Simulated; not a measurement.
# Pt4Si4Y2, PBE with spin-orbit coupling: a self-consistent calculation at fixed positions

Program: an electronic-structure code (development build), plane waves with its own PAW datasets. The cell is a known structure type with other elements put in, at an estimated volume. It was generated, and needn't be a real material.

## Input

Lengths are in Å, energies in eV and positions fractional. Keys for the starting density, mixing and convergence are left out.

```yaml
crystal:
  lattice:
    - [4.124992, 0.0, 0.0]
    - [0.0, 4.124992, 0.0]
    - [0.0, 0.0, 9.676918]
  atoms:
    - { symbol: Pt, position: [0.0, 0.0, 0.0] }
    - { symbol: Pt, position: [0.5, 0.5, 0.0] }
    - { symbol: Si, position: [0.0, 0.0, 0.5] }
    - { symbol: Si, position: [0.5, 0.5, 0.5] }
    - { symbol: Pt, position: [0.0, 0.5, 0.376] }
    - { symbol: Pt, position: [0.5, 0.0, 0.624] }
    - { symbol: Si, position: [0.0, 0.5, 0.131] }
    - { symbol: Si, position: [0.5, 0.0, 0.869] }
    - { symbol: "Y", position: [0.0, 0.5, 0.744] }
    - { symbol: "Y", position: [0.5, 0.0, 0.256] }
kpoints:
  mp_grid: { grid: [5, 5, 2], shift: [0.5, 0.5, 0.0] }
magnetization:
  noncollinear: true
  spin_orbit: true
scf:
  occupations: { method: cold, width: 0.012 }
hamiltonian:
  pseudopotentials: { kind: paw_fr }
  xc: pbe
basis:
  ecutwfc: 420
```

## Result

- Free energy: -60483.1589 eV per cell, -6048.3159 eV per atom (its zero depends on the PAW datasets)
- Energy extrapolated to zero smearing: -60483.1588 eV per cell
- Valence electrons: 110
- k-points at the start of the run: 12
- Spin: spinor wavefunctions, with every site's spin moment under 0.01 μB

Electrons near each atom are the smooth valence density's integral over a sphere (radii in Å: Pt 1.40, Si 1.40, Y 1.40). The spheres may overlap, only waves up to 11 Å⁻¹ are summed, and the values aren't ionic charges.

| Atom | Electrons |
|---|---|
| Pt 1 | 17.31 |
| Pt 2 | 17.31 |
| Si 3 | 3.99 |
| Si 4 | 3.99 |
| Pt 5 | 17.51 |
| Pt 6 | 17.51 |
| Si 7 | 4.03 |
| Si 8 | 4.03 |
| Y 9 | 8.90 |
| Y 10 | 8.90 |

Long-wave Fourier components of the smooth valence density, as its integral over the cell times exp(-iG·r), in electrons:

| h k l | d, Å | Re | Im |
|---|---|---|---|
| 0 0 1 | 9.677 | 6.82 | 0.00 |
| 0 0 2 | 4.838 | 18.3 | 0.00 |
| 0 1 1 | 3.795 | 0.00 | 7.69 |
| 0 1 -1 | 3.795 | 0.00 | -7.69 |
| 1 0 1 | 3.795 | 0.00 | -7.69 |
| 1 0 -1 | 3.795 | 0.00 | 7.69 |
| 0 0 3 | 3.226 | 35.7 | 0.00 |
| 0 1 2 | 3.139 | 0.00 | -19.3 |
| 0 1 -2 | 3.139 | 0.00 | 19.3 |
| 1 0 2 | 3.139 | 0.00 | 19.3 |
| 1 0 -2 | 3.139 | 0.00 | -19.3 |
| 1 1 0 | 2.917 | -9.96 | 0.00 |
| 1 -1 0 | 2.917 | -9.96 | 0.00 |
| 1 1 1 | 2.793 | 32.1 | 0.00 |

This state isn't known to be the ground state.
